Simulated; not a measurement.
# Sb3CuSr2, PBE: a self-consistent calculation at fixed positions

Program: an electronic-structure code (development build), plane waves with its own PAW datasets. The cell is a known structure type with other elements put in, at an estimated volume. It was generated, and needn't be a real material.

## Input

Lengths are in Å, energies in eV and positions fractional. Keys for the starting density, mixing and convergence are left out.

```yaml
crystal:
  lattice:
    - [4.157356, 0.0, 0.0]
    - [0.0, 4.157356, 0.0]
    - [0.0, 0.0, 9.11139]
  atoms:
    - { symbol: Sb, position: [0.5, 0.5, 0.0] }
    - { symbol: Cu, position: [0.0, 0.0, 0.0] }
    - { symbol: Sr, position: [0.0, 0.5, 0.734] }
    - { symbol: Sr, position: [0.5, 0.0, 0.266] }
    - { symbol: Sb, position: [0.0, 0.5, 0.382] }
    - { symbol: Sb, position: [0.5, 0.0, 0.618] }
kpoints:
  mp_grid: { grid: [4, 4, 2], shift: [0.5, 0.5, 0.5] }
magnetization:
  spin_polarized: false
scf:
  occupations: { method: fermi_dirac, width: 0.0736 }
  lower_state_search: "off"
hamiltonian:
  pseudopotentials: { kind: paw }
  xc: pbe
basis:
  ecutwfc: 420
```

## Result

- Free energy: -33167.4756 eV per cell, -5527.9126 eV per atom (its zero depends on the PAW datasets)
- Energy extrapolated to zero smearing: -33167.4244 eV per cell
- Valence electrons: 84
- k-points at the start of the run: 3
- Spin: not polarised

Electrons near each atom are the smooth valence density's integral over a sphere (radii in Å: Sb 1.40, Cu 1.40, Sr 1.40). The spheres may overlap, only waves up to 11 Å⁻¹ are summed, and the values aren't ionic charges.

| Atom | Electrons |
|---|---|
| Sb 1 | 13.10 |
| Cu 2 | 18.24 |
| Sr 3 | 8.22 |
| Sr 4 | 8.22 |
| Sb 5 | 13.10 |
| Sb 6 | 13.10 |

Long-wave Fourier components of the smooth valence density, as its integral over the cell times exp(-iG·r), in electrons:

| h k l | d, Å | Re | Im |
|---|---|---|---|
| 0 0 1 | 9.111 | 9.89 | 0.00 |
| 0 0 2 | 4.556 | 17.1 | 0.00 |
| 0 1 0 | 4.157 | 5.21 | 0.00 |
| 1 0 0 | 4.157 | 5.21 | 0.00 |
| 0 1 1 | 3.782 | 5.35 | 2.52 |
| 0 1 -1 | 3.782 | 5.35 | -2.52 |
| 1 0 1 | 3.782 | 5.35 | -2.52 |
| 1 0 -1 | 3.782 | 5.35 | 2.52 |
| 0 1 2 | 3.071 | 5.71 | -16.1 |
| 0 1 -2 | 3.071 | 5.71 | 16.1 |
| 1 0 2 | 3.071 | 5.71 | 16.1 |
| 1 0 -2 | 3.071 | 5.71 | -16.1 |
| 0 0 3 | 3.037 | 37.2 | 0.00 |
| 1 1 0 | 2.940 | -3.29 | 0.00 |

This state isn't known to be the ground state.
